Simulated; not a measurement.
# PrO6C3H3, PBE +U: a self-consistent calculation at fixed positions

Program: an electronic-structure code (development build), plane waves with its own PAW datasets. The cell matches entry 7004548 of the Crystallography Open Database, at 1.010 times its volume per atom.

## Input

Lengths are in Å, energies in eV and positions fractional. Keys for the starting density, mixing and convergence are left out.

```yaml
crystal:
  lattice:
    - [5.334228, 3.079721, 1.364556]
    - [-5.334228, 3.079721, 1.364556]
    - [0.0, -6.159433, 1.364556]
  atoms:
    - { symbol: Pr, position: [0.4832, 0.4833, 0.4832] }
    - { symbol: O, position: [0.3673, 0.3673, 0.7706] }
    - { symbol: O, position: [0.7706, 0.3673, 0.3673] }
    - { symbol: O, position: [0.3673, 0.7706, 0.3673] }
    - { symbol: O, position: [0.0705, 0.0705, 0.8155] }
    - { symbol: O, position: [0.8155, 0.0705, 0.0705] }
    - { symbol: O, position: [0.0705, 0.8155, 0.0705] }
    - { symbol: C, position: [0.097, 0.0969, 0.6381] }
    - { symbol: C, position: [0.6381, 0.097, 0.0969] }
    - { symbol: C, position: [0.0969, 0.6381, 0.097] }
    - { symbol: H, position: [0.869762, 0.869892, 0.352043] }
    - { symbol: H, position: [0.352043, 0.869763, 0.869892] }
    - { symbol: H, position: [0.869892, 0.352043, 0.869763] }
kpoints:
  mp_grid: { grid: [5, 5, 5], shift: [0.0, 0.0, 0.0] }
magnetization:
  spin_polarized: false
scf:
  occupations: { method: gaussian, width: 0.0106 }
hamiltonian:
  pseudopotentials: { kind: paw }
  xc: pbe
  hubbard:
    projectors: all-electron-ortho-atomic
    sites: [{ species: Pr, l: f, u: 4.95, j: 0.47 }]
basis:
  ecutwfc: 420
```

## Result

- Free energy: -11140.7644 eV per cell, -856.9819 eV per atom (its zero depends on the PAW datasets)
- Energy extrapolated to zero smearing: -11140.7644 eV per cell
- Valence electrons: 64
- k-points at the start of the run: 63
- Spin: not polarised

Electrons near each atom are the smooth valence density's integral over a sphere (radii in Å: Pr 1.40, O 0.95, C 1.06, H 0.66). The spheres may overlap, only waves up to 11 Å⁻¹ are summed, and the values aren't ionic charges.

| Atom | Electrons |
|---|---|
| Pr 1 | 10.22 |
| O 2 | 5.97 |
| O 3 | 5.97 |
| O 4 | 5.97 |
| O 5 | 5.97 |
| O 6 | 5.97 |
| O 7 | 5.97 |
| C 8 | 5.61 |
| C 9 | 5.61 |
| C 10 | 5.61 |
| H 11 | 0.91 |
| H 12 | 0.91 |
| H 13 | 0.91 |

Eigenvalues of the Hubbard occupation matrices (for one spin):

- Pr 1 4f: 0.01 0.01 0.01 0.02 0.02 0.02 0.99

Long-wave Fourier components of the smooth valence density, as its integral over the cell times exp(-iG·r), in electrons:

| h k l | d, Å | Re | Im |
|---|---|---|---|
| 0 1 -1 | 5.334 | 7.26 | -0.01 |
| 1 0 -1 | 5.334 | 7.26 | 0.00 |
| 1 -1 0 | 5.334 | 7.26 | 0.00 |
| 0 1 0 | 3.743 | 0.92 | -3.36 |
| 1 0 0 | 3.743 | 0.92 | -3.37 |
| 0 0 1 | 3.743 | 0.92 | -3.37 |
| 1 1 -2 | 3.080 | -7.98 | 1.67 |
| 1 -2 1 | 3.080 | -7.98 | 1.68 |
| 2 -1 -1 | 3.080 | -7.98 | -1.67 |
| 1 1 -1 | 3.064 | -4.77 | 16.0 |
| 1 -1 1 | 3.064 | -4.77 | 16.0 |
| 1 -1 -1 | 3.064 | -4.77 | -16.0 |
| 0 2 -2 | 2.667 | 14.4 | -0.01 |
| 2 0 -2 | 2.667 | 14.4 | 0.00 |

This state isn't known to be the ground state.
